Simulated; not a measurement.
# Ge8Li4Ca4, LDA: a self-consistent calculation at fixed positions

Program: an electronic-structure code (development build), plane waves with its own PAW datasets. The cell is a known structure type with other elements put in, at an estimated volume, with no exact symmetry. It was generated, and needn't be a real material.

## Input

Lengths are in Å, energies in eV and positions fractional. Keys for the starting density, mixing and convergence are left out.

```yaml
crystal:
  lattice:
    - [8.1749514, -0.01965979, 0.120693]
    - [-0.00957453, 3.8234751, 0.05832026]
    - [0.16107338, 0.15982584, 10.98881605]
  atoms:
    - { symbol: Ge, position: [0.672352, 0.246884, 0.678809] }
    - { symbol: Ge, position: [0.845955, 0.745388, 0.173384] }
    - { symbol: Ge, position: [0.160563, 0.254658, 0.822921] }
    - { symbol: Ge, position: [0.341857, 0.749618, 0.323758] }
    - { symbol: Li, position: [0.987964, 0.245766, 0.614215] }
    - { symbol: Li, position: [0.506431, 0.74231, 0.11858] }
    - { symbol: Li, position: [0.495587, 0.238931, 0.883772] }
    - { symbol: Li, position: [0.004796, 0.755156, 0.38357] }
    - { symbol: Ge, position: [0.218206, 0.247292, 0.439508] }
    - { symbol: Ge, position: [0.275975, 0.76149, 0.940924] }
    - { symbol: Ge, position: [0.716929, 0.246414, 0.065717] }
    - { symbol: Ge, position: [0.774508, 0.739853, 0.561197] }
    - { symbol: Ca, position: [0.13064, 0.2334, 0.135021] }
    - { symbol: Ca, position: [0.368578, 0.756442, 0.632979] }
    - { symbol: Ca, position: [0.636621, 0.245154, 0.356903] }
    - { symbol: Ca, position: [0.861113, 0.742259, 0.864461] }
kpoints:
  mp_grid: { grid: [3, 5, 2], shift: [0.0, 0.5, 0.0] }
magnetization:
  spin_polarized: false
scf:
  occupations: { method: fermi_dirac, width: 0.0824 }
  lower_state_search: "off"
hamiltonian:
  pseudopotentials: { kind: paw }
  xc: lda
basis:
  ecutwfc: 420
```

## Result

- Free energy: -41631.7125 eV per cell, -2601.9820 eV per atom (its zero depends on the PAW datasets)
- Energy extrapolated to zero smearing: -41631.6504 eV per cell
- Valence electrons: 164
- k-points at the start of the run: 16
- Spin: not polarised

Electrons near each atom are the smooth valence density's integral over a sphere (radii in Å: Ge 1.40, Li 1.40, Ca 1.40). The spheres may overlap, only waves up to 11 Å⁻¹ are summed, and the values aren't ionic charges.

| Atom | Electrons |
|---|---|
| Ge 1 | 13.07 |
| Ge 2 | 13.06 |
| Ge 3 | 13.02 |
| Ge 4 | 13.02 |
| Li 5 | 2.81 |
| Li 6 | 2.81 |
| Li 7 | 2.76 |
| Li 8 | 2.77 |
| Ge 9 | 13.02 |
| Ge 10 | 13.02 |
| Ge 11 | 13.04 |
| Ge 12 | 13.07 |
| Ca 13 | 8.42 |
| Ca 14 | 8.42 |
| Ca 15 | 8.46 |
| Ca 16 | 8.43 |

Long-wave Fourier components of the smooth valence density, as its integral over the cell times exp(-iG·r), in electrons:

| h k l | d, Å | Re | Im |
|---|---|---|---|
| 0 0 1 | 10.982 | 0.46 | -0.66 |
| 1 0 0 | 8.172 | 0.84 | 0.96 |
| 1 0 1 | 6.651 | 10.2 | 0.39 |
| 1 0 -1 | 6.465 | 11.1 | -0.54 |
| 0 0 2 | 5.491 | 2.00 | -1.07 |
| 1 0 2 | 4.621 | 42.7 | -2.08 |
| 1 0 -2 | 4.497 | -42.2 | -1.10 |
| 2 0 0 | 4.086 | -56.3 | -0.47 |
| 2 0 1 | 3.867 | 9.35 | -3.20 |
| 0 1 0 | 3.822 | 1.10 | -0.03 |
| 2 0 -1 | 3.793 | -7.75 | 1.79 |
| 0 0 3 | 3.660 | -0.60 | -0.61 |
| 0 1 1 | 3.644 | 9.43 | -0.55 |
| 0 1 -1 | 3.577 | -7.60 | 0.41 |

This state isn't known to be the ground state.
